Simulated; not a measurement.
# O8Zn2Ag4Ge2, PBE: a self-consistent calculation at fixed positions

Program: an electronic-structure code (development build), plane waves with its own PAW datasets. The cell is strained, with displaced atoms. It was generated, and needn't be a real material.

## Input

Lengths are in Å, energies in eV and positions fractional. Keys for the starting density, mixing and convergence are left out.

```yaml
crystal:
  lattice:
    - [7.206979, 0.084537, -0.118826]
    - [0.066546, 5.438877, -0.026795]
    - [-0.067834, -0.025992, 5.303535]
  atoms:
    - { symbol: O, position: [0.259363, 0.788255, 0.337039] }
    - { symbol: O, position: [0.765264, 0.237942, 0.839462] }
    - { symbol: Zn, position: [0.000705, 0.205866, 0.010113] }
    - { symbol: Zn, position: [0.508825, 0.805118, 0.514542] }
    - { symbol: O, position: [0.729576, 0.65341, 0.428581] }
    - { symbol: O, position: [0.219439, 0.365998, 0.917474] }
    - { symbol: O, position: [0.536164, 0.131514, 0.377824] }
    - { symbol: O, position: [0.028398, 0.896829, 0.898011] }
    - { symbol: Ag, position: [0.749323, 0.693136, 0.99865] }
    - { symbol: Ag, position: [0.242771, 0.306816, 0.494751] }
    - { symbol: Ge, position: [0.252162, 0.698797, 0.004059] }
    - { symbol: Ge, position: [0.759334, 0.32694, 0.512818] }
    - { symbol: O, position: [0.920087, 0.172896, 0.339746] }
    - { symbol: O, position: [0.412002, 0.832193, 0.834322] }
    - { symbol: Ag, position: [0.498525, 0.203752, 0.003417] }
    - { symbol: Ag, position: [0.997983, 0.785466, 0.488006] }
kpoints:
  mp_grid: { grid: [3, 4, 4], shift: [0.5, 0.5, 0.0] }
magnetization:
  spin_polarized: false
scf:
  occupations: { method: methfessel_paxton, width: 0.0261 }
  lower_state_search: "off"
hamiltonian:
  pseudopotentials: { kind: paw }
  xc: pbe
basis:
  ecutwfc: 420
```

## Result

- Free energy: -50121.9604 eV per cell, -3132.6225 eV per atom (its zero depends on the PAW datasets)
- Energy extrapolated to zero smearing: -50121.9604 eV per cell
- Valence electrons: 176
- k-points at the start of the run: 24
- Spin: not polarised

Electrons near each atom are the smooth valence density's integral over a sphere (radii in Å: O 0.95, Zn 1.40, Ag 1.40, Ge 1.40). The spheres may overlap, only waves up to 11 Å⁻¹ are summed, and the values aren't ionic charges.

| Atom | Electrons |
|---|---|
| O 1 | 5.68 |
| O 2 | 5.71 |
| Zn 3 | 12.58 |
| Zn 4 | 12.23 |
| O 5 | 5.73 |
| O 6 | 5.67 |
| O 7 | 5.65 |
| O 8 | 5.69 |
| Ag 9 | 17.90 |
| Ag 10 | 17.89 |
| Ge 11 | 14.39 |
| Ge 12 | 14.35 |
| O 13 | 5.79 |
| O 14 | 5.83 |
| Ag 15 | 18.26 |
| Ag 16 | 18.26 |

Long-wave Fourier components of the smooth valence density, as the integral over the cell of the density times exp(-iG·r), in electrons:

| h k l | d, Å | Re | Im |
|---|---|---|---|
| 1 0 0 | 7.203 | 2.11 | 0.65 |
| 0 1 0 | 5.438 | 2.33 | 0.24 |
| 0 0 1 | 5.301 | 0.32 | -1.19 |
| 1 1 0 | 4.390 | -2.77 | 4.63 |
| 1 0 -1 | 4.330 | -7.72 | 1.51 |
| 1 -1 0 | 4.291 | -0.99 | -8.51 |
| 1 0 1 | 4.212 | -7.65 | -2.39 |
| 0 1 -1 | 3.814 | 2.04 | -0.26 |
| 0 1 1 | 3.778 | 1.86 | -2.87 |
| 2 0 0 | 3.602 | -7.44 | 2.73 |
| 1 1 -1 | 3.424 | 1.14 | 1.12 |
| 1 -1 -1 | 3.352 | 2.81 | 1.93 |
| 1 1 1 | 3.340 | 5.06 | 2.72 |
| 1 -1 1 | 3.319 | -2.80 | 0.78 |

This state isn't known to be the ground state.
